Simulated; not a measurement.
# YZn2Sb2, PBE: a self-consistent calculation at fixed positions

Program: an electronic-structure code (development build), plane waves with its own PAW datasets. The cell is a known structure type with other elements put in, then strained and with its atoms displaced. It was generated, and needn't be a real material.

## Input

Lengths are in Å, energies in eV and positions fractional. Keys for the starting density, mixing and convergence are left out.

```yaml
crystal:
  lattice:
    - [-0.015327, 3.932776, -0.009317]
    - [3.927632, -0.015327, 0.001578]
    - [1.953279, 1.975693, -7.184048]
  atoms:
    - { symbol: "Y", position: [0.961117, 0.004975, 0.016635] }
    - { symbol: Zn, position: [0.819672, 0.236513, 0.501038] }
    - { symbol: Zn, position: [0.266612, 0.69223, 0.531554] }
    - { symbol: Sb, position: [0.366305, 0.394266, 0.258684] }
    - { symbol: Sb, position: [0.620517, 0.63188, 0.740371] }
kpoints:
  mp_grid: { grid: [5, 5, 3], shift: [0.0, 0.0, 0.5] }
magnetization:
  spin_polarized: false
scf:
  occupations: { method: fermi_dirac }
  lower_state_search: "off"
hamiltonian:
  pseudopotentials: { kind: paw }
  xc: pbe
basis:
  ecutwfc: 420
```

## Result

- Free energy: -23455.9733 eV per cell, -4691.1947 eV per atom (its zero depends on the PAW datasets)
- Energy extrapolated to zero smearing: -23455.9256 eV per cell
- Valence electrons: 65
- k-points at the start of the run: 38
- Spin: not polarised

Electrons near each atom are the smooth valence density's integral over a sphere (radii in Å: Y 1.40, Zn 1.40, Sb 1.40). The spheres may overlap, only waves up to 11 Å⁻¹ are summed, and the values aren't ionic charges.

| Atom | Electrons |
|---|---|
| Y 1 | 8.79 |
| Zn 2 | 11.55 |
| Zn 3 | 11.59 |
| Sb 4 | 13.34 |
| Sb 5 | 13.42 |

Long-wave Fourier components of the smooth valence density, as its integral over the cell times exp(-iG·r), in electrons:

| h k l | d, Å | Re | Im |
|---|---|---|---|
| 0 0 1 | 7.180 | -14.3 | 1.26 |
| 1 0 1 | 3.798 | -9.05 | 0.78 |
| 0 1 0 | 3.789 | -11.5 | 0.50 |
| 1 0 0 | 3.788 | -5.39 | 0.15 |
| 0 1 1 | 3.788 | -6.11 | 0.27 |
| 0 0 2 | 3.590 | 3.58 | -5.15 |
| 1 0 2 | 3.046 | 18.9 | 1.06 |
| 0 1 -1 | 3.037 | 21.9 | 0.56 |
| 0 1 2 | 3.035 | 20.5 | -2.35 |
| 1 0 -1 | 3.032 | 14.1 | 3.09 |
| 1 -1 0 | 2.790 | 6.84 | 11.0 |
| 1 1 1 | 2.768 | 5.56 | 2.24 |
| 1 -1 1 | 2.604 | 16.9 | -7.98 |
| 1 -1 -1 | 2.597 | 16.4 | -4.51 |

This state isn't known to be the ground state.
